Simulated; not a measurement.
# O2GdIr2, PBE: a self-consistent calculation at fixed positions

Program: an electronic-structure code (development build), plane waves with its own PAW datasets. The cell is a crystal's, with a point defect. It was generated, and needn't be a real material.

## Input

Lengths are in Å, energies in eV and positions fractional. Keys for the starting density, mixing and convergence are left out.

```yaml
crystal:
  lattice:
    - [0.000398, 3.797933, -0.001113]
    - [3.795076, 0.000398, -0.002579]
    - [1.900895, 1.900528, -4.633572]
  atoms:
    - { symbol: O, position: [0.368077, 0.358859, 0.256158] }
    - { symbol: O, position: [0.623394, 0.676368, 0.710134] }
    - { symbol: Gd, position: [0.083023, 0.041607, 0.980378] }
    - { symbol: Ir, position: [0.728932, 0.242484, 0.511291] }
    - { symbol: Ir, position: [0.214624, 0.798843, 0.471128] }
kpoints:
  mp_grid: { grid: [5, 5, 4], shift: [0.0, 0.5, 0.0] }
magnetization:
  spin_polarized: false
scf:
  occupations: { method: fermi_dirac }
  lower_state_search: "off"
hamiltonian:
  pseudopotentials: { kind: paw }
  xc: pbe
basis:
  ecutwfc: 420
```

## Result

- Free energy: -34325.3691 eV per cell, -6865.0738 eV per atom (its zero depends on the PAW datasets)
- Energy extrapolated to zero smearing: -34324.9714 eV per cell
- Valence electrons: 64
- k-points at the start of the run: 51
- Spin: not polarised

Electrons near each atom are the smooth valence density's integral over a sphere (radii in Å: O 0.95, Gd 1.40, Ir 1.40). The spheres may overlap, only waves up to 11 Å⁻¹ are summed, and the values aren't ionic charges.

| Atom | Electrons |
|---|---|
| O 1 | 5.64 |
| O 2 | 5.66 |
| Gd 3 | 16.08 |
| Ir 4 | 16.36 |
| Ir 5 | 16.37 |

Long-wave Fourier components of the smooth valence density, as its integral over the cell times exp(-iG·r), in electrons:

| h k l | d, Å | Re | Im |
|---|---|---|---|
| 0 0 1 | 4.632 | -14.1 | 0.09 |
| 1 0 1 | 3.515 | 1.39 | -6.30 |
| 0 1 1 | 3.514 | 3.55 | -1.49 |
| 1 0 0 | 3.513 | 4.74 | -5.98 |
| 0 1 0 | 3.510 | 10.4 | -3.09 |
| 1 1 1 | 2.685 | -1.92 | -7.55 |
| 1 -1 0 | 2.684 | 0.73 | -6.61 |
| 0 1 2 | 2.397 | 12.6 | 0.45 |
| 1 0 2 | 2.397 | 18.4 | 0.53 |
| 1 0 -1 | 2.395 | 13.6 | -5.28 |
| 0 1 -1 | 2.394 | 9.52 | -3.71 |
| 1 1 2 | 2.324 | 20.9 | -1.97 |
| 1 -1 -1 | 2.323 | 22.1 | 0.61 |
| 1 -1 1 | 2.322 | 18.7 | 3.17 |

This state isn't known to be the ground state.
